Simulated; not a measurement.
# Na4Cl8Ag2, r2SCAN: a self-consistent calculation at fixed positions

Program: an electronic-structure code (development build), plane waves with its own PAW datasets. The cell is a known structure type with other elements put in, at an estimated volume, with no exact symmetry. It was generated, and needn't be a real material.

## Input

Lengths are in Å, energies in eV and positions fractional. Keys for the starting density, mixing and convergence are left out.

```yaml
crystal:
  lattice:
    - [4.05996811, 0.0162211, 0.03916874]
    - [0.04771126, 11.35359525, 0.04797747]
    - [-0.23935, 0.02755835, 6.96381466]
  atoms:
    - { symbol: Na, position: [0.517554, 0.171118, 0.39697] }
    - { symbol: Na, position: [0.475134, 0.681538, 0.121487] }
    - { symbol: Na, position: [0.496789, 0.826528, 0.602977] }
    - { symbol: Na, position: [0.533273, 0.30826, 0.897837] }
    - { symbol: Cl, position: [0.023737, 0.18856, 0.125241] }
    - { symbol: Cl, position: [0.961297, 0.686646, 0.382921] }
    - { symbol: Cl, position: [0.971469, 0.799604, 0.869091] }
    - { symbol: Cl, position: [0.969433, 0.312637, 0.597691] }
    - { symbol: Ag, position: [0.018659, 0.998851, 0.986512] }
    - { symbol: Ag, position: [0.012297, 0.503261, 0.493976] }
    - { symbol: Cl, position: [0.471698, 0.952442, 0.252842] }
    - { symbol: Cl, position: [0.589414, 0.433978, 0.250737] }
    - { symbol: Cl, position: [0.548403, 0.050966, 0.768083] }
    - { symbol: Cl, position: [0.452671, 0.538636, 0.74435] }
kpoints:
  mp_grid: { grid: [5, 2, 3], shift: [0.0, 0.5, 0.0] }
magnetization:
  spin_polarized: false
scf:
  occupations: { method: gaussian, width: 0.0923 }
  lower_state_search: "off"
hamiltonian:
  pseudopotentials: { kind: paw }
  xc: r2scan
basis:
  ecutwfc: 500
```

## Result

- Free energy: -29849.3625 eV per cell, -2132.0973 eV per atom (its zero depends on the PAW datasets)
- Energy extrapolated to zero smearing: -29849.3356 eV per cell
- Valence electrons: 130
- k-points at the start of the run: 15
- Spin: not polarised

Electrons near each atom are the smooth valence density's integral over a sphere (radii in Å: Na 1.40, Cl 1.28, Ag 1.40). The spheres may overlap, only waves up to 11 Å⁻¹ are summed, and the values aren't ionic charges.

| Atom | Electrons |
|---|---|
| Na 1 | 8.24 |
| Na 2 | 8.20 |
| Na 3 | 8.23 |
| Na 4 | 8.21 |
| Cl 5 | 6.27 |
| Cl 6 | 6.34 |
| Cl 7 | 6.26 |
| Cl 8 | 6.29 |
| Ag 9 | 18.03 |
| Ag 10 | 18.19 |
| Cl 11 | 6.22 |
| Cl 12 | 6.20 |
| Cl 13 | 6.25 |
| Cl 14 | 6.20 |

Long-wave Fourier components of the smooth valence density, as its integral over the cell times exp(-iG·r), in electrons:

| h k l | d, Å | Re | Im |
|---|---|---|---|
| 0 1 0 | 11.353 | 0.98 | -0.73 |
| 0 0 1 | 6.966 | -1.32 | -0.44 |
| 0 1 1 | 5.959 | 29.5 | 1.24 |
| 0 1 -1 | 5.915 | 30.4 | -3.01 |
| 0 2 0 | 5.676 | 14.8 | -0.57 |
| 0 2 1 | 4.418 | -12.5 | 1.20 |
| 0 2 -1 | 4.383 | 10.7 | -1.63 |
| 1 0 0 | 4.059 | 1.27 | 2.17 |
| 1 1 0 | 3.832 | 1.34 | -0.47 |
| 1 -1 0 | 3.812 | -5.98 | -2.55 |
| 0 3 0 | 3.784 | 0.26 | -0.10 |
| 1 0 -1 | 3.545 | 0.05 | -2.57 |
| 0 0 2 | 3.483 | 18.0 | 4.19 |
| 1 0 1 | 3.470 | -0.49 | -1.08 |

This state isn't known to be the ground state.
